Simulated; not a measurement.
# Rh4P2O18Sb4, a composed functional: a self-consistent calculation at fixed positions

Program: an electronic-structure code (development build), plane waves with its own PAW datasets. The cell is a stack of two films. It was generated, and needn't be a real material.

## Input

Lengths are in Å, energies in eV and positions fractional. Keys for the starting density, mixing and convergence are left out.

```yaml
crystal:
  lattice:
    - [5.963327, 0.028117, 0.016325]
    - [1.373488, 5.716114, 0.04265]
    - [0.02909, 0.072861, 10.782113]
  atoms:
    - { symbol: Rh, position: [0.999918, 0.694956, 0.138919] }
    - { symbol: Rh, position: [0.513438, 0.653994, 0.239544] }
    - { symbol: Rh, position: [0.54008, 0.22924, 0.453464] }
    - { symbol: Rh, position: [0.002538, 0.862853, 0.432568] }
    - { symbol: P, position: [0.012099, 0.356612, 0.359238] }
    - { symbol: P, position: [0.523826, 0.946325, 0.033078] }
    - { symbol: O, position: [0.305325, 0.24743, 0.327243] }
    - { symbol: O, position: [0.217441, 0.077097, 0.062273] }
    - { symbol: O, position: [0.872792, 0.198065, 0.42071] }
    - { symbol: O, position: [0.651147, 0.921384, 0.474712] }
    - { symbol: O, position: [0.871394, 0.464515, 0.241131] }
    - { symbol: O, position: [0.649383, 0.847656, 0.156788] }
    - { symbol: O, position: [0.527848, 0.541127, 0.42563] }
    - { symbol: O, position: [0.019706, 0.536585, 0.467122] }
    - { symbol: O, position: [0.358543, 0.483026, 0.11638] }
    - { symbol: O, position: [0.141809, 0.830126, 0.267331] }
    - { symbol: Sb, position: [0.903631, 0.194817, 0.834775] }
    - { symbol: Sb, position: [0.052542, 0.642968, 0.633263] }
    - { symbol: Sb, position: [0.471533, 0.92823, 0.747536] }
    - { symbol: Sb, position: [0.346839, 0.469611, 0.902843] }
    - { symbol: O, position: [0.841527, 0.496338, 0.729732] }
    - { symbol: O, position: [0.215783, 0.29899, 0.577479] }
    - { symbol: O, position: [0.964292, 0.888557, 0.923824] }
    - { symbol: O, position: [0.893688, 0.997529, 0.678965] }
    - { symbol: O, position: [0.592957, 0.232639, 0.836189] }
    - { symbol: O, position: [0.271266, 0.648882, 0.75441] }
    - { symbol: O, position: [0.220804, 0.152201, 0.823937] }
    - { symbol: O, position: [0.537813, 0.75191, 0.898757] }
kpoints:
  mp_grid: { grid: [3, 3, 2], shift: [0.5, 0.0, 0.0] }
magnetization:
  spin_polarized: false
scf:
  occupations: { method: fermi_dirac }
  lower_state_search: "off"
hamiltonian:
  pseudopotentials: { kind: paw }
  xc: { exchange: r2scan, correlation: pbesol }
basis:
  ecutwfc: 500
```

## Result

- Free energy: -63477.0844 eV per cell, -2267.0387 eV per atom (its zero depends on the PAW datasets)
- Energy extrapolated to zero smearing: -63476.8982 eV per cell
- Valence electrons: 246
- k-points at the start of the run: 10
- Spin: not polarised

Electrons near each atom are the smooth valence density's integral over a sphere (radii in Å: Rh 1.40, P 1.39, O 0.95, Sb 1.40). The spheres may overlap, only waves up to 11 Å⁻¹ are summed, and the values aren't ionic charges.

| Atom | Electrons |
|---|---|
| Rh 1 | 16.23 |
| Rh 2 | 16.57 |
| Rh 3 | 17.04 |
| Rh 4 | 16.78 |
| P 5 | 8.43 |
| P 6 | 6.03 |
| O 7 | 5.71 |
| O 8 | 5.53 |
| O 9 | 6.06 |
| O 10 | 5.67 |
| O 11 | 5.91 |
| O 12 | 6.04 |
| O 13 | 5.65 |
| O 14 | 6.09 |
| O 15 | 5.54 |
| O 16 | 5.66 |
| Sb 17 | 14.01 |
| Sb 18 | 13.81 |
| Sb 19 | 13.32 |
| Sb 20 | 13.42 |
| O 21 | 5.75 |
| O 22 | 5.58 |
| O 23 | 5.61 |
| O 24 | 5.69 |
| O 25 | 5.98 |
| O 26 | 5.98 |
| O 27 | 5.95 |
| O 28 | 5.85 |

Long-wave Fourier components of the smooth valence density, as its integral over the cell times exp(-iG·r), in electrons:

| h k l | d, Å | Re | Im |
|---|---|---|---|
| 0 0 1 | 10.781 | -12.9 | 1.21 |
| 1 0 0 | 5.792 | 7.99 | -9.52 |
| 0 1 0 | 5.709 | -5.79 | 19.5 |
| 0 0 2 | 5.391 | -15.0 | 26.6 |
| 1 0 1 | 5.107 | -8.04 | -8.52 |
| 1 0 -1 | 5.098 | -17.2 | -14.2 |
| 0 1 1 | 5.074 | 19.2 | 24.8 |
| 0 1 -1 | 5.017 | -22.5 | -4.51 |
| 1 1 0 | 4.658 | 3.49 | 29.0 |
| 1 1 1 | 4.296 | 2.00 | -20.3 |
| 1 1 -1 | 4.256 | 3.10 | -16.7 |
| 1 0 2 | 3.950 | -1.34 | -16.5 |
| 0 1 2 | 3.946 | 44.8 | -6.21 |
| 1 0 -2 | 3.942 | 10.4 | 16.5 |

This state isn't known to be the ground state.
